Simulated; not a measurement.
# AuSm, PBE: a self-consistent calculation at fixed positions

Program: an electronic-structure code (development build), plane waves with its own PAW datasets. The cell is a known structure type with other elements put in, then strained and with its atoms displaced. It was generated, and needn't be a real material.

## Input

Lengths are in Å, energies in eV and positions fractional. Keys for the starting density, mixing and convergence are left out.

```yaml
crystal:
  lattice:
    - [3.657053, 0.016621, -0.004364]
    - [0.016621, 3.683358, -0.000325]
    - [-0.004364, -0.000325, 3.655594]
  atoms:
    - { symbol: Au, position: [0.052129, 0.973661, 0.939125] }
    - { symbol: Sm, position: [0.46574, 0.433775, 0.553878] }
kpoints:
  mp_grid: { grid: [5, 5, 5], shift: [0.5, 0.5, 0.5] }
magnetization:
  spin_polarized: false
scf:
  occupations: { method: fermi_dirac }
  lower_state_search: "off"
hamiltonian:
  pseudopotentials: { kind: paw }
  xc: pbe
basis:
  ecutwfc: 420
```

## Result

- Free energy: -21390.5717 eV per cell, -10695.2858 eV per atom (its zero depends on the PAW datasets)
- Energy extrapolated to zero smearing: -21390.1788 eV per cell
- Valence electrons: 35
- k-points at the start of the run: 63
- Spin: not polarised

Electrons near each atom are the smooth valence density's integral over a sphere (radii in Å: Au 1.40, Sm 1.40). The spheres may overlap, only waves up to 11 Å⁻¹ are summed, and the values aren't ionic charges.

| Atom | Electrons |
|---|---|
| Au 1 | 17.93 |
| Sm 2 | 13.79 |

Long-wave Fourier components of the smooth valence density, as its integral over the cell times exp(-iG·r), in electrons:

| h k l | d, Å | Re | Im |
|---|---|---|---|
| 0 1 0 | 3.683 | 4.09 | -1.93 |
| 1 0 0 | 3.657 | 2.89 | -6.62 |
| 0 0 1 | 3.656 | 2.97 | 8.54 |
| 1 1 0 | 2.607 | 16.0 | 2.75 |
| 0 1 -1 | 2.595 | 15.2 | 2.89 |
| 0 1 1 | 2.594 | 16.0 | 5.84 |
| 1 0 -1 | 2.588 | 13.9 | -2.69 |
| 1 -1 0 | 2.583 | 16.1 | -6.23 |
| 1 0 1 | 2.582 | 17.4 | -0.36 |
| 1 1 -1 | 2.124 | 3.29 | -8.72 |
| 1 1 1 | 2.121 | 2.00 | 0.03 |
| 1 -1 -1 | 2.111 | -0.77 | -6.62 |
| 1 -1 1 | 2.108 | 2.69 | 2.07 |
| 0 2 0 | 1.842 | 8.62 | 5.15 |

This state isn't known to be the ground state.
